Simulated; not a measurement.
# CuV, PBE: a self-consistent calculation at fixed positions

Program: an electronic-structure code (development build), plane waves with its own PAW datasets. The system is an isolated atom, molecule or cluster in a periodic box.

## Input

Lengths are in Å, energies in eV and positions fractional. Keys for the starting density, mixing and convergence are left out.

```yaml
crystal:
  lattice:
    - [11.936866, 0.0, 0.0]
    - [0.0, 13.882778, 0.0]
    - [0.0, 0.0, 11.590919]
  atoms:
    - { symbol: Cu, position: [0.577439333, 0.619129415, 0.562712149], spin: 1.0 }
    - { symbol: V, position: [0.422560667, 0.380870585, 0.437287851], spin: -0.14 }
kpoints:
  mp_grid: { grid: [1, 1, 1], shift: [0.0, 0.0, 0.0] }
magnetization:
  spin_polarized: true
scf:
  occupations: { method: fermi_dirac }
  lower_state_search: "off"
hamiltonian:
  pseudopotentials: { kind: paw }
  xc: pbe
basis:
  ecutwfc: 420
```

## Result

- Free energy: -9529.2952 eV per cell, -4764.6476 eV per atom (its zero depends on the PAW datasets)
- Valence electrons: 32
- Spin: collinear
- Total spin moment of the cell: about -4.0 μB

Electrons near each atom are the smooth valence density's integral over a sphere (radii in Å: Cu 1.40, V 1.40). The spheres may overlap, only waves up to 11 Å⁻¹ are summed, and the values aren't ionic charges. The spin moments are the program's own, from other spheres that don't overlap.

| Atom | Electrons | Spin moment, μB |
|---|---|---|
| Cu 1 | 17.94 | 0.42 |
| V 2 | 11.58 | -4.09 |

Long-wave Fourier components of the smooth valence density, as its integral over the cell times exp(-iG·r), in electrons:

| h k l | d, Å | Re | Im |
|---|---|---|---|
| 0 1 0 | 13.883 | -23.0 | 4.33 |
| 1 0 0 | 11.937 | -27.5 | 2.98 |
| 0 0 1 | 11.591 | -28.7 | 2.44 |
| 1 1 0 | 9.051 | 10.1 | -6.03 |
| 1 -1 0 | 9.051 | 29.5 | 1.65 |
| 0 1 1 | 8.898 | 12.7 | -5.81 |
| 0 1 -1 | 8.898 | 28.6 | -2.21 |
| 1 0 1 | 8.316 | 19.3 | -4.92 |
| 1 0 -1 | 8.316 | 30.1 | -0.59 |
| 1 1 1 | 7.134 | 1.62 | 6.40 |
| 1 1 -1 | 7.134 | -19.9 | 4.76 |
| 1 -1 1 | 7.134 | -29.4 | 0.84 |
| 1 -1 -1 | 7.134 | -23.6 | -3.89 |
| 0 2 0 | 6.941 | 2.29 | -6.38 |

This state isn't known to be the ground state.
